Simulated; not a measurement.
# NH3, BLYP: a self-consistent calculation at fixed positions

Program: an electronic-structure code (development build), plane waves with its own PAW datasets. The system is an isolated atom, molecule or cluster in a periodic box.

## Input

Lengths are in Å, energies in eV and positions fractional. Keys for the starting density, mixing and convergence are left out.

```yaml
crystal:
  lattice:
    - [9.656648, 0.0, 0.0]
    - [0.0, 9.350819, 0.0]
    - [0.0, 0.0, 9.394844]
  atoms:
    - { symbol: "N", position: [0.51163938, 0.522221343, 0.494821697] }
    - { symbol: H, position: [0.454049198, 0.440156333, 0.438093716] }
    - { symbol: H, position: [0.573783543, 0.466920876, 0.554801283] }
    - { symbol: H, position: [0.426216457, 0.559843667, 0.561906284] }
kpoints:
  mp_grid: { grid: [1, 1, 1], shift: [0.0, 0.0, 0.0] }
magnetization:
  spin_polarized: false
scf:
  occupations: { method: fixed }
  lower_state_search: "off"
hamiltonian:
  pseudopotentials: { kind: paw }
  xc: blyp
basis:
  ecutwfc: 420
```

## Result

- Free energy: -433.7939 eV per cell, -108.4485 eV per atom (its zero depends on the PAW datasets)
- Valence electrons: 8
- k-points at the start of the run: 1
- Spin: not polarised

Electrons near each atom are the smooth valence density's integral over a sphere (radii in Å: N 1.02, H 0.66). The spheres may overlap, only waves up to 11 Å⁻¹ are summed, and the values aren't ionic charges.

| Atom | Electrons |
|---|---|
| N 1 | 5.32 |
| H 2 | 0.85 |
| H 3 | 1.05 |
| H 4 | 0.84 |

Long-wave Fourier components of the smooth valence density, as its integral over the cell times exp(-iG·r), in electrons:

| h k l | d, Å | Re | Im |
|---|---|---|---|
| 1 0 0 | 9.657 | -7.44 | 0.17 |
| 0 0 1 | 9.395 | -7.45 | 0.06 |
| 0 1 0 | 9.351 | -7.43 | 0.61 |
| 1 0 1 | 6.734 | 6.93 | -0.20 |
| 1 0 -1 | 6.734 | 6.97 | -0.17 |
| 1 1 0 | 6.718 | 6.94 | -0.76 |
| 1 -1 0 | 6.718 | 6.90 | 0.39 |
| 0 1 1 | 6.628 | 6.85 | -0.64 |
| 0 1 -1 | 6.628 | 7.01 | -0.53 |
| 1 1 1 | 5.464 | -6.39 | 0.85 |
| 1 1 -1 | 5.464 | -6.59 | 0.63 |
| 1 -1 1 | 5.464 | -6.50 | -0.42 |
| 1 -1 -1 | 5.464 | -6.40 | -0.29 |
| 2 0 0 | 4.828 | 6.03 | -0.31 |

This state isn't known to be the ground state.
